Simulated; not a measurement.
# Na2Fe2F6, PBE +U: a self-consistent calculation at fixed positions

Program: an electronic-structure code (development build), plane waves with its own PAW datasets. The cell is strained, with displaced atoms. It was generated, and needn't be a real material.

## Input

Lengths are in Å, energies in eV and positions fractional. Keys for the starting density, mixing and convergence are left out.

```yaml
crystal:
  lattice:
    - [3.085241, 0.01247, 0.032939]
    - [1.522335, -5.133494, -0.080032]
    - [-0.078299, -0.141013, -7.641784]
  symmetry: { detect: false, time_reversal: true }
  atoms:
    - { symbol: Na, position: [0.774867, 0.504287, 0.753227] }
    - { symbol: Na, position: [0.257698, 0.500439, 0.252051] }
    - { symbol: Fe, position: [0.020486, 0.997049, 0.00428], spin: 4.0 }
    - { symbol: Fe, position: [0.001588, 0.994927, 0.499303], spin: 4.0 }
    - { symbol: F, position: [0.077541, 0.834752, 0.749758] }
    - { symbol: F, position: [0.909974, 0.170734, 0.242868] }
    - { symbol: F, position: [0.622568, 0.740773, 0.051408] }
    - { symbol: F, position: [0.389775, 0.255206, 0.559626] }
    - { symbol: F, position: [0.350343, 0.263031, 0.944908] }
    - { symbol: F, position: [0.633707, 0.738601, 0.444651] }
kpoints:
  mp_grid: { grid: [6, 4, 3], shift: [0.5, 0.5, 0.0] }
magnetization:
  spin_polarized: true
  magnetic_field: 35.32
scf:
  occupations: { method: fermi_dirac }
  lower_state_search: standard
hamiltonian:
  pseudopotentials: { kind: paw }
  xc: pbe
  hubbard:
    projectors: all-electron-ortho-atomic
    sites: [{ species: Fe, l: d, u: 2.84, j: 0.91 }]
basis:
  ecutwfc: 420
```

## Result

- Free energy: -16788.9523 eV per cell, -1678.8952 eV per atom (its zero depends on the PAW datasets)
- Energy extrapolated to zero smearing: -16788.9520 eV per cell
- Valence electrons: 92
- k-points at the start of the run: 36
- Spin: collinear
- Total spin moment of the cell: about 0.0 μB

Electrons near each atom are the smooth valence density's integral over a sphere (radii in Å: Na 1.40, Fe 1.40, F 0.96). The spheres may overlap, only waves up to 11 Å⁻¹ are summed, and the values aren't ionic charges. The spin moments are the program's own, from other spheres that don't overlap.

| Atom | Electrons | Spin moment, μB |
|---|---|---|
| Na 1 | 8.34 | 0.00 |
| Na 2 | 8.32 | 0.00 |
| Fe 3 | 15.41 | -3.37 |
| Fe 4 | 15.34 | 3.41 |
| F 5 | 6.73 | 0.01 |
| F 6 | 6.73 | -0.01 |
| F 7 | 6.73 | -0.07 |
| F 8 | 6.71 | 0.06 |
| F 9 | 6.72 | -0.07 |
| F 10 | 6.72 | 0.07 |

Long-wave Fourier components of the smooth valence density, as its integral over the cell times exp(-iG·r), in electrons:

| h k l | d, Å | Re | Im |
|---|---|---|---|
| 0 0 1 | 7.636 | 0.47 | -0.12 |
| 0 1 0 | 5.137 | 16.8 | 0.79 |
| 0 1 1 | 4.338 | -2.66 | -0.62 |
| 0 1 -1 | 4.191 | 2.34 | -0.23 |
| 0 0 2 | 3.818 | 17.2 | -0.68 |
| 0 1 2 | 3.120 | 29.0 | -0.65 |
| 0 1 -2 | 3.011 | 30.3 | 2.21 |
| 1 0 0 | 2.960 | 17.5 | -1.30 |
| 1 1 0 | 2.948 | 16.0 | -0.85 |
| 1 0 -1 | 2.789 | 3.13 | -3.10 |
| 1 1 -1 | 2.759 | -2.68 | -0.46 |
| 1 1 1 | 2.742 | 1.79 | -4.76 |
| 1 0 1 | 2.732 | -1.71 | -0.96 |
| 0 2 0 | 2.568 | 8.02 | 0.71 |

This state isn't known to be the ground state.
